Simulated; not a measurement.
# Fe2F4, PBE: a self-consistent calculation at fixed positions

Program: an electronic-structure code (development build), plane waves with its own PAW datasets. The cell is a known structure type with other elements put in, at an estimated volume. It was generated, and needn't be a real material.

## Input

Lengths are in Å, energies in eV and positions fractional. Keys for the starting density, mixing and convergence are left out.

```yaml
crystal:
  lattice:
    - [4.85787128, 0.0, 0.0]
    - [0.0, 4.85787128, 0.0]
    - [0.0, 0.0, 3.19332983]
  symmetry: { detect: false, time_reversal: true }
  atoms:
    - { symbol: Fe, position: [0.0, 0.0, 0.0], spin: 4.0 }
    - { symbol: Fe, position: [0.5, 0.5, 0.5], spin: -4.0 }
    - { symbol: F, position: [0.304, 0.304, 0.0] }
    - { symbol: F, position: [0.696, 0.696, 0.0] }
    - { symbol: F, position: [0.804, 0.196, 0.5] }
    - { symbol: F, position: [0.196, 0.804, 0.5] }
kpoints:
  mp_grid: { grid: [4, 4, 6], shift: [0.5, 0.5, 0.5] }
magnetization:
  spin_polarized: true
scf:
  occupations: { method: fermi_dirac, width: 0.0249 }
hamiltonian:
  pseudopotentials: { kind: paw }
  xc: pbe
basis:
  ecutwfc: 420
```

## Result

- Free energy: -12194.6706 eV per cell, -2032.4451 eV per atom (its zero depends on the PAW datasets)
- Energy extrapolated to zero smearing: -12194.6699 eV per cell
- Valence electrons: 60
- k-points at the start of the run: 48
- Spin: collinear
- Total spin moment of the cell: about 0.0 μB

Electrons near each atom are the smooth valence density's integral over a sphere (radii in Å: Fe 1.40, F 0.96). The spheres may overlap, only waves up to 11 Å⁻¹ are summed, and the values aren't ionic charges. The spin moments are the program's own, from other spheres that don't overlap.

| Atom | Electrons | Spin moment, μB |
|---|---|---|
| Fe 1 | 15.31 | 3.38 |
| Fe 2 | 15.31 | -3.38 |
| F 3 | 6.72 | -0.02 |
| F 4 | 6.72 | -0.02 |
| F 5 | 6.72 | 0.02 |
| F 6 | 6.72 | 0.02 |

Long-wave Fourier components of the smooth valence density, as its integral over the cell times exp(-iG·r), in electrons:

| h k l | d, Å | Re | Im |
|---|---|---|---|
| 1 1 0 | 3.435 | 26.7 | 0.00 |
| 1 -1 0 | 3.435 | 26.7 | 0.00 |
| 0 1 1 | 2.668 | 14.4 | 0.00 |
| 0 1 -1 | 2.668 | 14.3 | 0.00 |
| 1 0 1 | 2.668 | 14.3 | 0.00 |
| 1 0 -1 | 2.668 | 14.3 | 0.00 |
| 0 2 0 | 2.429 | 5.10 | 0.00 |
| 2 0 0 | 2.429 | 5.10 | 0.00 |
| 1 1 1 | 2.339 | -16.3 | 0.00 |
| 1 1 -1 | 2.339 | -16.4 | 0.00 |
| 1 -1 1 | 2.339 | 16.4 | 0.00 |
| 1 -1 -1 | 2.339 | 16.3 | 0.00 |
| 1 2 0 | 2.172 | 10.5 | 0.00 |
| 1 -2 0 | 2.172 | -10.5 | 0.00 |

This state isn't known to be the ground state.
